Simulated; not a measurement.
# Zn2, PBE: a self-consistent calculation at fixed positions

Program: an electronic-structure code (development build), plane waves with its own PAW datasets. The system is an isolated atom, molecule or cluster in a periodic box.

## Input

Lengths are in Å, energies in eV and positions fractional. Keys for the starting density, mixing and convergence are left out.

```yaml
crystal:
  lattice:
    - [12.137898, 0.0, 0.0]
    - [0.0, 10.382272, 0.0]
    - [0.0, 0.0, 10.842137]
  atoms:
    - { symbol: Zn, position: [0.594264, 0.450148, 0.307935] }
    - { symbol: Zn, position: [0.51936, 0.648162, 0.43186] }
kpoints:
  mp_grid: { grid: [1, 1, 1], shift: [0.0, 0.0, 0.0] }
magnetization:
  spin_polarized: false
scf:
  occupations: { method: gaussian, width: 0.0418 }
  lower_state_search: "off"
hamiltonian:
  pseudopotentials: { kind: paw }
  xc: pbe
basis:
  ecutwfc: 420
```

## Result

- Free energy: -6635.8092 eV per cell, -3317.9046 eV per atom (its zero depends on the PAW datasets)
- Energy extrapolated to zero smearing: -6635.8092 eV per cell
- Valence electrons: 24
- k-points at the start of the run: 1
- Spin: not polarised

Electrons near each atom are the smooth valence density's integral over a sphere (radii in Å: Zn 1.40). The spheres may overlap, only waves up to 11 Å⁻¹ are summed, and the values aren't ionic charges.

| Atom | Electrons |
|---|---|
| Zn 1 | 10.90 |
| Zn 2 | 10.90 |

Long-wave Fourier components of the smooth valence density, as its integral over the cell times exp(-iG·r), in electrons:

| h k l | d, Å | Re | Im |
|---|---|---|---|
| 1 0 0 | 12.138 | -21.3 | 7.93 |
| 0 0 1 | 10.842 | -14.7 | -15.6 |
| 0 1 0 | 10.382 | -17.8 | 5.69 |
| 1 0 1 | 8.086 | 20.0 | 9.91 |
| 1 0 -1 | 8.086 | 7.05 | -16.9 |
| 1 1 0 | 7.890 | 16.4 | -12.9 |
| 1 -1 0 | 7.890 | 14.6 | -0.70 |
| 0 1 1 | 7.499 | 10.3 | 5.73 |
| 0 1 -1 | 7.499 | 9.36 | -19.7 |
| 1 1 1 | 6.380 | -15.3 | -2.35 |
| 1 1 -1 | 6.380 | -1.91 | 21.7 |
| 1 -1 1 | 6.380 | -14.0 | -13.5 |
| 1 -1 -1 | 6.380 | -4.43 | 5.21 |
| 2 0 0 | 6.069 | 14.5 | -12.6 |

This state isn't known to be the ground state.
